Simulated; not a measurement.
# Cd3HgS4, B3LYP5: a self-consistent calculation at fixed positions

Program: an electronic-structure code (development build), plane waves with its own PAW datasets. The cell is a crystal's, with a point defect. It was generated, and needn't be a real material.

## Input

Lengths are in Å, energies in eV and positions fractional. Keys for the starting density, mixing and convergence are left out.

```yaml
crystal:
  lattice:
    - [-5.9316, 0.227667, -0.058082]
    - [0.058082, -0.24658, 5.754282]
    - [2.767174, 5.642914, 2.659602]
  atoms:
    - { symbol: Cd, position: [0.993623, 0.988721, 0.010926] }
    - { symbol: Hg, position: [0.512059, 0.488834, 0.011052] }
    - { symbol: Cd, position: [0.750179, 0.736167, 0.50594] }
    - { symbol: Cd, position: [0.245276, 0.257729, 0.488884] }
    - { symbol: S, position: [0.879099, 0.131653, 0.271231] }
    - { symbol: S, position: [0.384866, 0.62994, 0.240108] }
    - { symbol: S, position: [0.623534, 0.882142, 0.746297] }
    - { symbol: S, position: [0.121772, 0.379817, 0.74661] }
kpoints:
  mp_grid: { grid: [2, 2, 2], shift: [0, 0, 0] }
magnetization:
  spin_polarized: false
scf:
  occupations: { method: fermi_dirac }
hamiltonian:
  pseudopotentials: { kind: paw }
  xc: b3lyp5
basis:
  ecutwfc: 420
```

## Result

The hybrid ran on the mesh above. Its free energy and density were then corrected to a 4×4×3 mesh, by adding the change that a BLYP run showed between the two meshes.

- Free energy: -42233.5751 eV per cell, -5279.1969 eV per atom (its zero depends on the PAW datasets)
- Valence electrons: 104
- k-points at the start of the run: 8
- Spin: not polarised

Electrons near each atom are the smooth valence density's integral over a sphere (radii in Å: Cd 1.40, Hg 1.40, S 1.32). The spheres may overlap, only waves up to 11 Å⁻¹ are summed, and the values aren't ionic charges.

| Atom | Electrons |
|---|---|
| Cd 1 | 18.71 |
| Hg 2 | 18.65 |
| Cd 3 | 18.79 |
| Cd 4 | 18.81 |
| S 5 | 5.43 |
| S 6 | 5.47 |
| S 7 | 5.40 |
| S 8 | 5.38 |

Long-wave Fourier components of the smooth valence density, as its integral over the cell times exp(-iG·r), in electrons:

| h k l | d, Å | Re | Im |
|---|---|---|---|
| 0 0 1 | 5.851 | -0.90 | -2.89 |
| 1 0 0 | 5.450 | 0.84 | 2.16 |
| 0 1 0 | 5.331 | -1.96 | -0.11 |
| 1 0 -1 | 5.127 | 0.86 | 1.15 |
| 0 1 1 | 4.990 | 0.30 | 0.78 |
| 1 -1 -1 | 4.151 | -0.55 | 0.11 |
| 1 1 0 | 4.089 | -0.66 | 0.15 |
| 1 -1 0 | 3.583 | 58.3 | 11.2 |
| 1 0 1 | 3.377 | -1.45 | 1.21 |
| 1 1 -1 | 3.363 | 56.9 | 16.6 |
| 0 1 -1 | 3.359 | 3.87 | 0.49 |
| 1 1 1 | 3.341 | 55.8 | -11.6 |
| 1 -1 -2 | 3.217 | 55.6 | -11.5 |
| 1 0 -2 | 3.149 | -0.98 | 0.84 |

This state isn't known to be the ground state.
